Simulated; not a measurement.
# CrSe2Sc, a composed functional: a self-consistent calculation at fixed positions

Program: an electronic-structure code (development build), plane waves with its own PAW datasets. The cell is a known structure type with other elements put in, then strained and with its atoms displaced. It was generated, and needn't be a real material.

## Input

Lengths are in Å, energies in eV and positions fractional. Keys for the starting density, mixing and convergence are left out.

```yaml
crystal:
  lattice:
    - [1.981825, 3.186141, -0.000454]
    - [-1.795638, 3.078646, -0.001275]
    - [0.001429, -0.001738, 6.260984]
  atoms:
    - { symbol: Cr, position: [0.03576, 0.991707, 0.977492] }
    - { symbol: Se, position: [0.411108, 0.27426, 0.226444] }
    - { symbol: Se, position: [0.697249, 0.639029, 0.800476] }
    - { symbol: Sc, position: [0.987439, 0.980435, 0.517257] }
kpoints:
  mp_grid: { grid: [5, 6, 3], shift: [0.0, 0.0, 0.5] }
magnetization:
  spin_polarized: false
scf:
  occupations: { method: fermi_dirac }
  lower_state_search: "off"
hamiltonian:
  pseudopotentials: { kind: paw }
  xc: { exchange: r2scan, correlation: pbesol }
basis:
  ecutwfc: 500
```

## Result

- Free energy: -16501.8523 eV per cell, -4125.4631 eV per atom (its zero depends on the PAW datasets)
- Energy extrapolated to zero smearing: -16501.7683 eV per cell
- Valence electrons: 57
- k-points at the start of the run: 46
- Spin: not polarised

Electrons near each atom are the smooth valence density's integral over a sphere (radii in Å: Cr 1.40, Se 1.40, Sc 1.40). The spheres may overlap, only waves up to 11 Å⁻¹ are summed, and the values aren't ionic charges.

| Atom | Electrons |
|---|---|
| Cr 1 | 13.54 |
| Se 2 | 15.26 |
| Se 3 | 15.48 |
| Sc 4 | 9.52 |

Long-wave Fourier components of the smooth valence density, as its integral over the cell times exp(-iG·r), in electrons:

| h k l | d, Å | Re | Im |
|---|---|---|---|
| 0 0 1 | 6.261 | 9.84 | 2.22 |
| 1 0 0 | 3.317 | 2.97 | 3.18 |
| 0 1 0 | 3.151 | 7.32 | -1.18 |
| 0 0 2 | 3.131 | -4.29 | 4.78 |
| 1 1 0 | 3.128 | 5.74 | 0.31 |
| 1 0 1 | 2.931 | -14.7 | 7.52 |
| 1 0 -1 | 2.931 | 15.5 | -7.97 |
| 0 1 -1 | 2.815 | 18.7 | 3.53 |
| 0 1 1 | 2.814 | -17.3 | -2.15 |
| 1 1 -1 | 2.799 | -17.3 | -5.01 |
| 1 1 1 | 2.798 | 18.8 | -3.20 |
| 1 0 2 | 2.277 | 15.5 | -1.99 |
| 1 0 -2 | 2.277 | 26.8 | -4.92 |
| 0 1 -2 | 2.221 | 23.5 | 5.51 |

This state isn't known to be the ground state.
